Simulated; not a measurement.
# O3ClK, r2SCAN: a self-consistent calculation at fixed positions

Program: an electronic-structure code (development build), plane waves with its own PAW datasets. The cell is a slab in vacuum. It was generated, and needn't be a real material.

## Input

Lengths are in Å, energies in eV and positions fractional. Keys for the starting density, mixing and convergence are left out.

```yaml
crystal:
  lattice:
    - [4.346662, 0.0, 0.0]
    - [0.361865, -4.337429, 0.0]
    - [0.0, 0.0, 19.6615619]
  atoms:
    - { symbol: O, position: [0.642522, 0.649221, 0.45553209] }
    - { symbol: O, position: [0.680984, 0.189521, 0.56688648] }
    - { symbol: O, position: [0.178339, 0.702128, 0.5676844] }
    - { symbol: Cl, position: [0.556208, 0.538796, 0.543394] }
    - { symbol: K, position: [0.019814, 0.014733, 0.4323156] }
kpoints:
  mp_grid: { grid: [4, 4, 1], shift: [0.0, 0.5, 0.0] }
magnetization:
  spin_polarized: false
scf:
  occupations: { method: gaussian, width: 0.0108 }
  lower_state_search: "off"
hamiltonian:
  pseudopotentials: { kind: paw }
  xc: r2scan
efield:
  axis: 3
  dipole_correction: true
basis:
  ecutwfc: 500
```

## Result

- Free energy: -4323.6337 eV per cell, -864.7267 eV per atom (its zero depends on the PAW datasets)
- Energy extrapolated to zero smearing: -4323.6337 eV per cell
- Valence electrons: 34
- k-points at the start of the run: 8
- Spin: not polarised

Electrons near each atom are the smooth valence density's integral over a sphere (radii in Å: O 0.95, Cl 1.28, K 1.40). The spheres may overlap, only waves up to 11 Å⁻¹ are summed, and the values aren't ionic charges.

| Atom | Electrons |
|---|---|
| O 1 | 5.52 |
| O 2 | 5.55 |
| O 3 | 5.41 |
| Cl 4 | 6.72 |
| K 5 | 7.83 |

Long-wave Fourier components of the smooth valence density, as its integral over the cell times exp(-iG·r), in electrons:

| h k l | d, Å | Re | Im |
|---|---|---|---|
| 0 0 1 | 19.662 | -31.3 | 1.60 |
| 0 0 2 | 9.831 | 23.8 | -2.83 |
| 0 0 3 | 6.554 | -13.5 | 3.42 |
| 0 0 4 | 4.915 | 2.54 | -3.25 |
| 0 1 0 | 4.337 | -0.81 | 5.04 |
| 1 0 0 | 4.332 | -1.13 | 4.97 |
| 0 1 1 | 4.236 | 1.66 | -7.58 |
| 0 1 -1 | 4.236 | 0.51 | -2.05 |
| 1 0 1 | 4.230 | 1.84 | -7.54 |
| 1 0 -1 | 4.230 | 0.94 | -2.03 |
| 0 1 2 | 3.968 | -2.93 | 9.02 |
| 0 1 -2 | 3.968 | -0.67 | -0.68 |
| 1 0 2 | 3.964 | -2.92 | 9.10 |
| 1 0 -2 | 3.964 | -1.17 | -0.59 |

This state isn't known to be the ground state.
